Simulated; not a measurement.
# Mn6P3, PBE: a self-consistent calculation at fixed positions

Program: an electronic-structure code (development build), plane waves with its own PAW datasets. The cell is strained, with displaced atoms. It was generated, and needn't be a real material.

## Input

Lengths are in Å, energies in eV and positions fractional. Keys for the starting density, mixing and convergence are left out.

```yaml
crystal:
  lattice:
    - [6.153082, -0.034241, -0.073956]
    - [-3.106195, 5.434878, -0.030314]
    - [-0.042055, -0.044186, 3.52419]
  atoms:
    - { symbol: Mn, position: [0.545286, 0.984233, 0.497362] }
    - { symbol: Mn, position: [0.385158, 0.377489, 0.500538] }
    - { symbol: Mn, position: [0.003458, 0.59567, 0.494074] }
    - { symbol: Mn, position: [0.253885, 0.012975, 0.992928] }
    - { symbol: Mn, position: [0.764533, 0.783028, 0.022286] }
    - { symbol: Mn, position: [0.009223, 0.260076, 0.010193] }
    - { symbol: P, position: [0.985256, 0.988564, 0.500267] }
    - { symbol: P, position: [0.317718, 0.689809, 0.987972] }
    - { symbol: P, position: [0.682096, 0.345193, 0.008206] }
kpoints:
  mp_grid: { grid: [4, 4, 5], shift: [0.5, 0.5, 0.5] }
magnetization:
  spin_polarized: false
scf:
  occupations: { method: fermi_dirac }
  lower_state_search: "off"
hamiltonian:
  pseudopotentials: { kind: paw }
  xc: pbe
basis:
  ecutwfc: 420
```

## Result

- Free energy: -25661.2594 eV per cell, -2851.2510 eV per atom (its zero depends on the PAW datasets)
- Energy extrapolated to zero smearing: -25660.9699 eV per cell
- Valence electrons: 105
- k-points at the start of the run: 40
- Spin: not polarised

Electrons near each atom are the smooth valence density's integral over a sphere (radii in Å: Mn 1.40, P 1.39). The spheres may overlap, only waves up to 11 Å⁻¹ are summed, and the values aren't ionic charges.

| Atom | Electrons |
|---|---|
| Mn 1 | 14.54 |
| Mn 2 | 14.41 |
| Mn 3 | 14.59 |
| Mn 4 | 15.11 |
| Mn 5 | 14.99 |
| Mn 6 | 14.90 |
| P 7 | 5.38 |
| P 8 | 4.99 |
| P 9 | 4.82 |

Long-wave Fourier components of the smooth valence density, as its integral over the cell times exp(-iG·r), in electrons:

| h k l | d, Å | Re | Im |
|---|---|---|---|
| 0 1 0 | 5.416 | 8.13 | -1.10 |
| 1 -1 0 | 5.376 | 2.94 | -1.79 |
| 1 0 0 | 5.323 | 5.34 | -5.79 |
| 0 0 1 | 3.523 | 2.32 | -2.36 |
| 1 -2 0 | 3.130 | -12.8 | 1.90 |
| 1 1 0 | 3.099 | -25.3 | 0.63 |
| 2 -1 0 | 3.076 | -13.8 | 2.75 |
| 0 1 -1 | 2.987 | 13.3 | -1.08 |
| 1 0 -1 | 2.984 | 13.1 | 4.37 |
| 1 -1 -1 | 2.958 | 13.8 | 4.17 |
| 1 -1 1 | 2.935 | 15.7 | 2.26 |
| 0 1 1 | 2.920 | 14.9 | -0.42 |
| 1 0 1 | 2.894 | 17.2 | 2.16 |
| 0 2 0 | 2.708 | 4.16 | 6.80 |

This state isn't known to be the ground state.
